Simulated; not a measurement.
# SrH5C, r2SCAN: a self-consistent calculation at fixed positions

Program: an electronic-structure code (development build), plane waves with its own PAW datasets. The system is an isolated atom, molecule or cluster in a periodic box.

## Input

Lengths are in Å, energies in eV and positions fractional. Keys for the starting density, mixing and convergence are left out.

```yaml
crystal:
  lattice:
    - [11.743489, 0.0, 0.0]
    - [0.0, 12.721042, 0.0]
    - [0.0, 0.0, 13.443885]
  atoms:
    - { symbol: Sr, position: [0.562415994, 0.497511807, 0.577050667] }
    - { symbol: H, position: [0.578813152, 0.638562897, 0.657996436] }
    - { symbol: H, position: [0.608476123, 0.361437103, 0.654618212] }
    - { symbol: C, position: [0.460795048, 0.476808518, 0.396909288] }
    - { symbol: H, position: [0.520671667, 0.480888875, 0.342003564] }
    - { symbol: H, position: [0.422329964, 0.397087057, 0.396720605] }
    - { symbol: H, position: [0.391523877, 0.528986968, 0.388549442] }
kpoints:
  mp_grid: { grid: [1, 1, 1], shift: [0.0, 0.0, 0.0] }
magnetization:
  spin_polarized: false
scf:
  occupations: { method: gaussian, width: 0.1009 }
  lower_state_search: "off"
hamiltonian:
  pseudopotentials: { kind: paw }
  xc: r2scan
total_charge: 1
basis:
  ecutwfc: 500
```

## Result

- Free energy: -3876.8159 eV per cell, -553.8308 eV per atom (its zero depends on the PAW datasets)
- Energy extrapolated to zero smearing: -3876.7620 eV per cell
- Valence electrons: 18
- k-points at the start of the run: 1
- Spin: not polarised

Electrons near each atom are the smooth valence density's integral over a sphere (radii in Å: Sr 1.40, H 0.66, C 1.06). The spheres may overlap, only waves up to 11 Å⁻¹ are summed, and the values aren't ionic charges.

| Atom | Electrons |
|---|---|
| Sr 1 | 8.01 |
| H 2 | 0.55 |
| H 3 | 0.56 |
| C 4 | 4.32 |
| H 5 | 0.95 |
| H 6 | 0.84 |
| H 7 | 0.90 |

Long-wave Fourier components of the smooth valence density, as its integral over the cell times exp(-iG·r), in electrons:

| h k l | d, Å | Re | Im |
|---|---|---|---|
| 0 0 1 | 13.444 | -13.9 | 1.56 |
| 0 1 0 | 12.721 | -16.3 | -1.21 |
| 1 0 0 | 11.743 | -15.9 | 2.64 |
| 0 1 1 | 9.240 | 12.2 | -0.01 |
| 0 1 -1 | 9.240 | 13.4 | 1.91 |
| 1 0 1 | 8.844 | 8.80 | -3.09 |
| 1 0 -1 | 8.844 | 15.9 | -0.87 |
| 1 1 0 | 8.629 | 14.5 | -1.16 |
| 1 -1 0 | 8.629 | 14.6 | -3.22 |
| 1 1 1 | 7.262 | -7.69 | 1.83 |
| 1 1 -1 | 7.262 | -15.0 | -0.01 |
| 1 -1 1 | 7.262 | -9.09 | 2.92 |
| 1 -1 -1 | 7.262 | -13.9 | 2.19 |
| 0 0 2 | 6.722 | 4.68 | -2.25 |

This state isn't known to be the ground state.
